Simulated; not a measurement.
# Br8Pa2, r2SCAN: a self-consistent calculation at fixed positions

Program: an electronic-structure code (development build), plane waves with its own PAW datasets. The cell is strained, with displaced atoms. It was generated, and needn't be a real material.

## Input

Lengths are in Å, energies in eV and positions fractional. Keys for the starting density, mixing and convergence are left out.

```yaml
crystal:
  lattice:
    - [-4.472252, 4.480743, 4.087933]
    - [4.418925, -4.469201, 4.015996]
    - [4.500445, 4.497394, -4.075134]
  atoms:
    - { symbol: Br, position: [0.349118, 0.789339, 0.552847] }
    - { symbol: Br, position: [0.77529, 0.693666, 0.432954] }
    - { symbol: Br, position: [0.77514, 0.832617, 0.972968] }
    - { symbol: Br, position: [0.808353, 0.35344, 0.065055] }
    - { symbol: Br, position: [0.652813, 0.246673, 0.451418] }
    - { symbol: Br, position: [0.24268, 0.673828, 0.977388] }
    - { symbol: Br, position: [0.301807, 0.229436, 0.129145] }
    - { symbol: Br, position: [0.207796, 0.227884, 0.509042] }
    - { symbol: Pa, position: [0.15007, 0.881679, 0.2818] }
    - { symbol: Pa, position: [0.906375, 0.124866, 0.753956] }
kpoints:
  mp_grid: { grid: [3, 3, 3], shift: [0.0, 0.0, 0.5] }
magnetization:
  spin_polarized: false
scf:
  occupations: { method: fermi_dirac }
  lower_state_search: "off"
hamiltonian:
  pseudopotentials: { kind: paw }
  xc: r2scan
basis:
  ecutwfc: 500
```

## Result

- Free energy: -49671.8297 eV per cell, -4967.1830 eV per atom (its zero depends on the PAW datasets)
- Energy extrapolated to zero smearing: -49671.5778 eV per cell
- Valence electrons: 82
- k-points at the start of the run: 14
- Spin: not polarised

Electrons near each atom are the smooth valence density's integral over a sphere (radii in Å: Br 1.40, Pa 1.40). The spheres may overlap, only waves up to 11 Å⁻¹ are summed, and the values aren't ionic charges.

| Atom | Electrons |
|---|---|
| Br 1 | 6.18 |
| Br 2 | 6.10 |
| Br 3 | 6.12 |
| Br 4 | 6.10 |
| Br 5 | 6.10 |
| Br 6 | 6.11 |
| Br 7 | 6.13 |
| Br 8 | 6.33 |
| Pa 9 | 9.74 |
| Pa 10 | 9.47 |

Long-wave Fourier components of the smooth valence density, as its integral over the cell times exp(-iG·r), in electrons:

| h k l | d, Å | Re | Im |
|---|---|---|---|
| 0 0 1 | 6.347 | -2.87 | -6.51 |
| 1 -1 0 | 6.307 | 1.09 | -3.13 |
| 1 0 -1 | 6.037 | 14.1 | 0.23 |
| 1 0 0 | 6.024 | 10.7 | -2.33 |
| 0 1 -1 | 6.007 | -8.71 | -0.70 |
| 0 1 0 | 5.958 | 11.6 | -0.85 |
| 1 -1 1 | 4.489 | -21.1 | 4.70 |
| 1 -1 -1 | 4.459 | 18.2 | 5.57 |
| 1 1 -1 | 4.052 | 0.26 | 1.72 |
| 0 1 -2 | 3.606 | -1.33 | 1.59 |
| 1 0 -2 | 3.605 | -2.49 | 0.08 |
| 2 -1 0 | 3.599 | 0.51 | 3.58 |
| 1 0 1 | 3.596 | -2.79 | 3.67 |
| 2 -1 -1 | 3.594 | 2.47 | -1.41 |

This state isn't known to be the ground state.
